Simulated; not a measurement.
# NH3, HSE06: a self-consistent calculation at fixed positions

Program: an electronic-structure code (development build), plane waves with its own PAW datasets. The system is an isolated atom, molecule or cluster in a periodic box.

## Input

Lengths are in Å, energies in eV and positions fractional. Keys for the starting density, mixing and convergence are left out.

```yaml
crystal:
  lattice:
    - [12.972849, 0.0, 0.0]
    - [0.0, 12.309209, 0.0]
    - [0.0, 0.0, 13.155816]
  atoms:
    - { symbol: "N", position: [0.500429762, 0.530846319, 0.495243639] }
    - { symbol: H, position: [0.445153608, 0.469153681, 0.477892342] }
    - { symbol: H, position: [0.554846392, 0.511044401, 0.438962539] }
    - { symbol: H, position: [0.532316814, 0.511783246, 0.561037461] }
kpoints:
  mp_grid: { grid: [1, 1, 1], shift: [0, 0, 0] }
magnetization:
  spin_polarized: false
scf:
  occupations: { method: fermi_dirac }
hamiltonian:
  pseudopotentials: { kind: paw }
  xc: hse06
basis:
  ecutwfc: 420
```

## Result

- Free energy: -432.5096 eV per cell, -108.1274 eV per atom (its zero depends on the PAW datasets)
- Valence electrons: 8
- k-points at the start of the run: 1
- Spin: not polarised

Electrons near each atom are the smooth valence density's integral over a sphere (radii in Å: N 1.02, H 0.66). The spheres may overlap, only waves up to 11 Å⁻¹ are summed, and the values aren't ionic charges.

| Atom | Electrons |
|---|---|
| N 1 | 5.39 |
| H 2 | 0.88 |
| H 3 | 0.91 |
| H 4 | 1.02 |

Long-wave Fourier components of the smooth valence density, as its integral over the cell times exp(-iG·r), in electrons:

| h k l | d, Å | Re | Im |
|---|---|---|---|
| 0 0 1 | 13.156 | -7.70 | -0.28 |
| 1 0 0 | 12.973 | -7.70 | 0.16 |
| 0 1 0 | 12.309 | -7.63 | 1.04 |
| 1 0 1 | 9.237 | 7.42 | 0.13 |
| 1 0 -1 | 9.237 | 7.41 | -0.39 |
| 0 1 1 | 8.988 | 7.37 | -0.74 |
| 0 1 -1 | 8.988 | 7.32 | -1.27 |
| 1 1 0 | 8.929 | 7.29 | -1.17 |
| 1 -1 0 | 8.929 | 7.40 | 0.86 |
| 1 1 1 | 7.388 | -7.05 | 0.88 |
| 1 1 -1 | 7.388 | -7.00 | 1.35 |
| 1 -1 1 | 7.388 | -7.11 | -1.10 |
| 1 -1 -1 | 7.388 | -7.14 | -0.60 |
| 0 0 2 | 6.578 | 6.87 | 0.52 |

This state isn't known to be the ground state.
